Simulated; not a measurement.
# MgCoC3, a composed functional: a self-consistent calculation at fixed positions

Program: an electronic-structure code (development build), plane waves with its own PAW datasets. The cell is a crystal's, with a point defect. It was generated, and needn't be a real material.

## Input

Lengths are in Å, energies in eV and positions fractional. Keys for the starting density, mixing and convergence are left out.

```yaml
crystal:
  lattice:
    - [2.378242, 2.271194, 0.025979]
    - [2.380954, -2.273982, 0.003574]
    - [-1.238399, -0.022333, -4.587972]
  atoms:
    - { symbol: Mg, position: [0.808965, 0.818388, 0.200615] }
    - { symbol: Co, position: [0.175344, 0.178707, 0.793438] }
    - { symbol: C, position: [0.297526, 0.286228, 0.262612] }
    - { symbol: C, position: [0.689082, 0.715855, 0.733048] }
    - { symbol: C, position: [0.491898, 0.503575, 0.489373] }
kpoints:
  mp_grid: { grid: [4, 4, 3], shift: [0, 0, 0] }
magnetization:
  spin_polarized: false
scf:
  occupations: { method: fermi_dirac }
hamiltonian:
  pseudopotentials: { kind: paw }
  xc:
    exchange: pbe
    correlation: pbe
    exx: { coeff: 0.334, omega: 0.22 }
basis:
  ecutwfc: 420
```

## Result

The hybrid ran on the mesh above. Its free energy and density were then corrected to a 6×6×4 mesh, by adding the change that a PBE run showed between the two meshes.

- Free energy: -7796.3969 eV per cell, -1559.2794 eV per atom (its zero depends on the PAW datasets)
- Valence electrons: 39
- k-points at the start of the run: 26
- Spin: not polarised

Electrons near each atom are the smooth valence density's integral over a sphere (radii in Å: Mg 1.40, Co 1.39, C 1.06). The spheres may overlap, only waves up to 11 Å⁻¹ are summed, and the values aren't ionic charges.

| Atom | Electrons |
|---|---|
| Mg 1 | 9.36 |
| Co 2 | 16.52 |
| C 3 | 4.47 |
| C 4 | 4.31 |
| C 5 | 4.90 |

Long-wave Fourier components of the smooth valence density, as its integral over the cell times exp(-iG·r), in electrons:

| h k l | d, Å | Re | Im |
|---|---|---|---|
| 0 0 1 | 4.580 | 2.91 | 6.05 |
| 0 1 0 | 3.235 | 5.19 | -5.05 |
| 1 0 0 | 3.223 | 4.40 | -5.02 |
| 1 0 -1 | 2.916 | -7.77 | -3.87 |
| 0 1 -1 | 2.901 | -7.57 | -3.73 |
| 0 1 1 | 2.442 | 15.6 | 1.28 |
| 1 0 1 | 2.423 | 15.7 | 1.85 |
| 1 1 -1 | 2.312 | -18.7 | 1.19 |
| 1 1 0 | 2.293 | -12.1 | -4.04 |
| 0 0 2 | 2.290 | -15.9 | 2.16 |
| 1 -1 0 | 2.272 | 21.6 | 0.84 |
| 1 0 -2 | 2.066 | -14.2 | 2.22 |
| 0 1 -2 | 2.052 | -14.6 | 2.74 |
| 1 -1 -1 | 2.044 | 3.09 | -3.76 |

This state isn't known to be the ground state.
